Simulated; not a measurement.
# Sm2Si4V2, PBE +U: a self-consistent calculation at fixed positions

Program: an electronic-structure code (development build), plane waves with its own PAW datasets. The cell is a known structure type with other elements put in, at an estimated volume. It was generated, and needn't be a real material.

## Input

Lengths are in Å, energies in eV and positions fractional. Keys for the starting density, mixing and convergence are left out.

```yaml
crystal:
  lattice:
    - [4.01574016, 0.0, 0.0]
    - [2.00787058, -8.19693021, 0.0]
    - [0.0, 0.0, -3.9769309]
  atoms:
    - { symbol: Sm, position: [0.108, 0.784, 0.75], spin: 5.0 }
    - { symbol: Sm, position: [0.892, 0.216, 0.25], spin: 5.0 }
    - { symbol: Si, position: [0.2534, 0.4932, 0.25], spin: 0.0 }
    - { symbol: Si, position: [0.7466, 0.5068, 0.75], spin: 0.0 }
    - { symbol: Si, position: [0.4581, 0.0838, 0.75], spin: 0.0 }
    - { symbol: Si, position: [0.5419, 0.9162, 0.25], spin: 0.0 }
    - { symbol: V, position: [0.6801, 0.6398, 0.25], spin: 2.0 }
    - { symbol: V, position: [0.3199, 0.3602, 0.75], spin: 2.0 }
kpoints:
  mp_grid: { grid: [5, 3, 5], shift: [0.5, 0.5, 0.5] }
magnetization:
  spin_polarized: true
scf:
  occupations: { method: fermi_dirac }
hamiltonian:
  pseudopotentials: { kind: paw }
  xc: pbe
  hubbard:
    projectors: all-electron-ortho-atomic
    sites:
      - { species: Sm, l: f, u_eff: 5.05 }
      - { species: V, l: d, u_eff: 4.53 }
basis:
  ecutwfc: 420
```

## Result

- Free energy: -24847.0486 eV per cell, -3105.8811 eV per atom (its zero depends on the PAW datasets)
- Energy extrapolated to zero smearing: -24846.9410 eV per cell
- Valence electrons: 74
- k-points at the start of the run: 38 (the crystal's symmetry wasn't imposed)
- Spin: collinear
- Total spin moment of the cell: about 17.3 μB

Electrons near each atom are the smooth valence density's integral over a sphere (radii in Å: Sm 1.40, Si 1.40, V 1.40). The spheres may overlap, only waves up to 11 Å⁻¹ are summed, and the values aren't ionic charges. The spin moments are the program's own, from other spheres that don't overlap.

| Atom | Electrons | Spin moment, μB |
|---|---|---|
| Sm 1 | 13.86 | 5.41 |
| Sm 2 | 13.85 | 5.38 |
| Si 3 | 4.04 | -0.01 |
| Si 4 | 4.04 | -0.01 |
| Si 5 | 3.67 | -0.02 |
| Si 6 | 3.68 | -0.02 |
| V 7 | 12.99 | 2.35 |
| V 8 | 12.99 | 2.35 |

Long-wave Fourier components of the smooth valence density, as its integral over the cell times exp(-iG·r), in electrons:

| h k l | d, Å | Re | Im |
|---|---|---|---|
| 0 1 0 | 8.197 | -10.3 | 0.00 |
| 0 2 0 | 4.098 | -17.9 | 0.00 |
| 1 1 0 | 3.900 | 4.61 | 0.00 |
| 1 0 0 | 3.900 | 4.61 | -0.01 |
| 0 1 1 | 3.578 | -3.62 | 0.00 |
| 0 1 -1 | 3.578 | 3.62 | 0.00 |
| 1 2 0 | 3.236 | 7.23 | 0.01 |
| 1 -1 0 | 3.236 | 7.23 | -0.01 |
| 0 2 1 | 2.854 | -20.9 | -0.02 |
| 0 2 -1 | 2.854 | 20.9 | 0.02 |
| 1 1 1 | 2.785 | -23.2 | 0.01 |
| 1 1 -1 | 2.785 | 23.2 | -0.02 |
| 1 0 1 | 2.785 | 23.2 | 0.00 |
| 1 0 -1 | 2.785 | -23.2 | 0.00 |

A later search on this cell and these settings reached a lower state, so the state above isn't the ground state. An open f shell has many self-consistent states, and a run often ends in a higher one.
